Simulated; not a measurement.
# ThPd2Si2, PBE: a self-consistent calculation at fixed positions

Program: an electronic-structure code (development build), plane waves with its own PAW datasets. The cell is a known structure type with other elements put in, then strained and with its atoms displaced. It was generated, and needn't be a real material.

## Input

Lengths are in Å, energies in eV and positions fractional. Keys for the starting density, mixing and convergence are left out.

```yaml
crystal:
  lattice:
    - [-0.007085, 4.22736, 0.019099]
    - [4.214439, -0.007085, 0.015119]
    - [2.085893, 2.087672, -4.96869]
  atoms:
    - { symbol: Th, position: [0.009953, 0.994034, 0.999312] }
    - { symbol: Pd, position: [0.759087, 0.289316, 0.502775] }
    - { symbol: Pd, position: [0.258367, 0.753698, 0.494214] }
    - { symbol: Si, position: [0.419204, 0.398766, 0.232733] }
    - { symbol: Si, position: [0.608424, 0.583495, 0.758052] }
kpoints:
  mp_grid: { grid: [5, 5, 4], shift: [0.5, 0.5, 0.5] }
magnetization:
  spin_polarized: false
scf:
  occupations: { method: fermi_dirac }
  lower_state_search: "off"
hamiltonian:
  pseudopotentials: { kind: paw }
  xc: pbe
basis:
  ecutwfc: 420
```

## Result

- Free energy: -28455.2227 eV per cell, -5691.0445 eV per atom (its zero depends on the PAW datasets)
- Energy extrapolated to zero smearing: -28455.1843 eV per cell
- Valence electrons: 56
- k-points at the start of the run: 50
- Spin: not polarised

Electrons near each atom are the smooth valence density's integral over a sphere (radii in Å: Th 1.40, Pd 1.40, Si 1.40). The spheres may overlap, only waves up to 11 Å⁻¹ are summed, and the values aren't ionic charges.

| Atom | Electrons |
|---|---|
| Th 1 | 8.51 |
| Pd 2 | 17.64 |
| Pd 3 | 17.56 |
| Si 4 | 3.69 |
| Si 5 | 3.87 |

Long-wave Fourier components of the smooth valence density, as its integral over the cell times exp(-iG·r), in electrons:

| h k l | d, Å | Re | Im |
|---|---|---|---|
| 0 0 1 | 4.986 | -22.3 | -0.24 |
| 1 0 0 | 3.905 | 2.74 | -0.10 |
| 0 1 0 | 3.892 | -0.41 | 0.47 |
| 1 0 1 | 3.879 | 2.64 | -0.16 |
| 0 1 1 | 3.872 | 7.29 | -0.44 |
| 1 -1 0 | 2.990 | -17.2 | -2.57 |
| 1 1 1 | 2.979 | -16.9 | 4.08 |
| 1 0 -1 | 2.624 | 3.87 | -0.29 |
| 0 1 -1 | 2.619 | 5.04 | -0.14 |
| 1 0 2 | 2.601 | 4.75 | -0.20 |
| 0 1 2 | 2.601 | 0.23 | 0.63 |
| 1 1 0 | 2.571 | 22.8 | -3.89 |
| 1 -1 -1 | 2.565 | 22.6 | 1.17 |
| 1 -1 1 | 2.562 | 22.7 | 1.56 |

This state isn't known to be the ground state.
